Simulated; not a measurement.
# K2Co2F12, PBE +U: a self-consistent calculation at fixed positions

Program: an electronic-structure code (development build), plane waves with its own PAW datasets. The cell is a known structure type with other elements put in, at an estimated volume. It was generated, and needn't be a real material.

## Input

Lengths are in Å, energies in eV and positions fractional. Keys for the starting density, mixing and convergence are left out.

```yaml
crystal:
  lattice:
    - [3.769287, 5.573205, 0.0]
    - [3.769287, -5.573205, 0.0]
    - [0.0, 0.0, -5.408811]
  atoms:
    - { symbol: K, position: [0.25, 0.75, 0.5584] }
    - { symbol: K, position: [0.75, 0.25, 0.4416] }
    - { symbol: Co, position: [0.25, 0.25, 0.0], spin: 3.0 }
    - { symbol: Co, position: [0.75, 0.75, 0.0], spin: 3.0 }
    - { symbol: F, position: [0.43, 0.57, 0.847] }
    - { symbol: F, position: [0.07, 0.93, 0.847] }
    - { symbol: F, position: [0.57, 0.43, 0.153] }
    - { symbol: F, position: [0.93, 0.07, 0.153] }
    - { symbol: F, position: [0.677, 0.927, 0.753] }
    - { symbol: F, position: [0.823, 0.573, 0.753] }
    - { symbol: F, position: [0.927, 0.677, 0.247] }
    - { symbol: F, position: [0.573, 0.823, 0.247] }
    - { symbol: F, position: [0.323, 0.073, 0.247] }
    - { symbol: F, position: [0.177, 0.427, 0.247] }
    - { symbol: F, position: [0.073, 0.323, 0.753] }
    - { symbol: F, position: [0.427, 0.177, 0.753] }
kpoints:
  mp_grid: { grid: [3, 3, 4], shift: [0.0, 0.0, 0.0] }
magnetization:
  spin_polarized: true
scf:
  occupations: { method: fermi_dirac }
hamiltonian:
  pseudopotentials: { kind: paw }
  xc: pbe
  hubbard:
    projectors: all-electron-ortho-atomic
    sites: [{ species: Co, l: d, u_eff: 5.02 }]
basis:
  ecutwfc: 420
```

## Result

- Free energy: -23013.8472 eV per cell, -1438.3655 eV per atom (its zero depends on the PAW datasets)
- Energy extrapolated to zero smearing: -23013.6683 eV per cell
- Valence electrons: 136
- k-points at the start of the run: 19 (the crystal's symmetry wasn't imposed)
- Spin: collinear
- Total spin moment of the cell: about 12.0 μB

Electrons near each atom are the smooth valence density's integral over a sphere (radii in Å: K 1.40, Co 1.39, F 0.96). The spheres may overlap, only waves up to 11 Å⁻¹ are summed, and the values aren't ionic charges. The spin moments are the program's own, from other spheres that don't overlap.

| Atom | Electrons | Spin moment, μB |
|---|---|---|
| K 1 | 7.86 | 0.01 |
| K 2 | 7.86 | 0.01 |
| Co 3 | 16.37 | 3.16 |
| Co 4 | 16.37 | 3.16 |
| F 5 | 6.55 | 0.47 |
| F 6 | 6.55 | 0.47 |
| F 7 | 6.55 | 0.47 |
| F 8 | 6.55 | 0.47 |
| F 9 | 6.57 | 0.40 |
| F 10 | 6.56 | 0.40 |
| F 11 | 6.57 | 0.40 |
| F 12 | 6.56 | 0.40 |
| F 13 | 6.56 | 0.40 |
| F 14 | 6.57 | 0.40 |
| F 15 | 6.56 | 0.40 |
| F 16 | 6.57 | 0.40 |

Long-wave Fourier components of the smooth valence density, as its integral over the cell times exp(-iG·r), in electrons:

| h k l | d, Å | Re | Im |
|---|---|---|---|
| 1 -1 0 | 5.573 | 31.9 | 0.00 |
| 0 0 1 | 5.409 | 32.0 | 0.00 |
| 0 1 1 | 4.088 | -1.91 | -0.02 |
| 0 1 -1 | 4.088 | 1.91 | 0.02 |
| 1 0 1 | 4.088 | 1.91 | 0.02 |
| 1 0 -1 | 4.088 | -1.91 | -0.02 |
| 1 -1 1 | 3.881 | 47.0 | 0.00 |
| 1 -1 -1 | 3.881 | 47.0 | 0.00 |
| 1 1 0 | 3.769 | -28.8 | 0.00 |
| 0 2 0 | 3.122 | -21.2 | 0.00 |
| 2 0 0 | 3.122 | -21.2 | 0.00 |
| 1 1 1 | 3.092 | -22.5 | -0.01 |
| 1 1 -1 | 3.092 | -22.5 | -0.01 |
| 1 -2 1 | 2.837 | 3.61 | -0.06 |

This state isn't known to be the ground state.
